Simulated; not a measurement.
# Rh2Si2Gd2, a composed functional: a self-consistent calculation at fixed positions

Program: an electronic-structure code (development build), plane waves with its own PAW datasets. The cell is a known structure type with other elements put in, at an estimated volume. It was generated, and needn't be a real material.

## Input

Lengths are in Å, energies in eV and positions fractional. Keys for the starting density, mixing and convergence are left out.

```yaml
crystal:
  lattice:
    - [4.167078, 0.0, 0.0]
    - [0.0, 4.167078, 0.0]
    - [0.0, 0.0, 6.576653]
  atoms:
    - { symbol: Rh, position: [0.75, 0.25, 0.0] }
    - { symbol: Rh, position: [0.25, 0.75, 0.0] }
    - { symbol: Si, position: [0.25, 0.25, 0.175] }
    - { symbol: Si, position: [0.75, 0.75, 0.825] }
    - { symbol: Gd, position: [0.25, 0.25, 0.679] }
    - { symbol: Gd, position: [0.75, 0.75, 0.321] }
kpoints:
  mp_grid: { grid: [3, 3, 2], shift: [0, 0, 0] }
magnetization:
  spin_polarized: false
scf:
  occupations: { method: fermi_dirac, width: 0.1099 }
hamiltonian:
  pseudopotentials: { kind: paw }
  xc:
    exchange: pbe
    correlation: pbe
    exx: { coeff: 0.203, omega: 0.141 }
basis:
  ecutwfc: 420
```

## Result

The hybrid ran on the mesh above. Its free energy and density were then corrected to a 4×4×3 mesh, by adding the change that a PBE run showed between the two meshes.

- Free energy: -32737.0654 eV per cell, -5456.1776 eV per atom (its zero depends on the PAW datasets)
- Valence electrons: 78
- Spin: not polarised

Electrons near each atom are the smooth valence density's integral over a sphere (radii in Å: Rh 1.40, Si 1.40, Gd 1.40). The spheres may overlap, only waves up to 11 Å⁻¹ are summed, and the values aren't ionic charges.

| Atom | Electrons |
|---|---|
| Rh 1 | 16.72 |
| Rh 2 | 16.72 |
| Si 3 | 3.84 |
| Si 4 | 3.84 |
| Gd 5 | 15.97 |
| Gd 6 | 15.97 |

Long-wave Fourier components of the smooth valence density, as the integral over the cell of the density times exp(-iG·r), in electrons:

| h k l | d, Å | Re | Im |
|---|---|---|---|
| 0 0 1 | 6.577 | 20.0 | 0.00 |
| 0 1 1 | 3.520 | 18.7 | 0.00 |
| 0 1 -1 | 3.520 | -18.7 | 0.00 |
| 1 0 1 | 3.520 | 18.7 | 0.00 |
| 1 0 -1 | 3.520 | -18.7 | 0.00 |
| 0 0 2 | 3.288 | 6.75 | 0.00 |
| 1 1 0 | 2.947 | -1.79 | 0.00 |
| 1 -1 0 | 2.947 | 1.75 | 0.00 |
| 1 1 1 | 2.689 | 27.1 | 0.00 |
| 1 1 -1 | 2.689 | 27.1 | 0.00 |
| 1 -1 1 | 2.689 | -27.1 | 0.00 |
| 1 -1 -1 | 2.689 | -27.1 | 0.00 |
| 0 1 2 | 2.581 | -15.3 | 0.00 |
| 0 1 -2 | 2.581 | 15.3 | 0.00 |

This state isn't known to be the ground state. Spin polarisation was switched off, and a magnetic state may lie much lower.
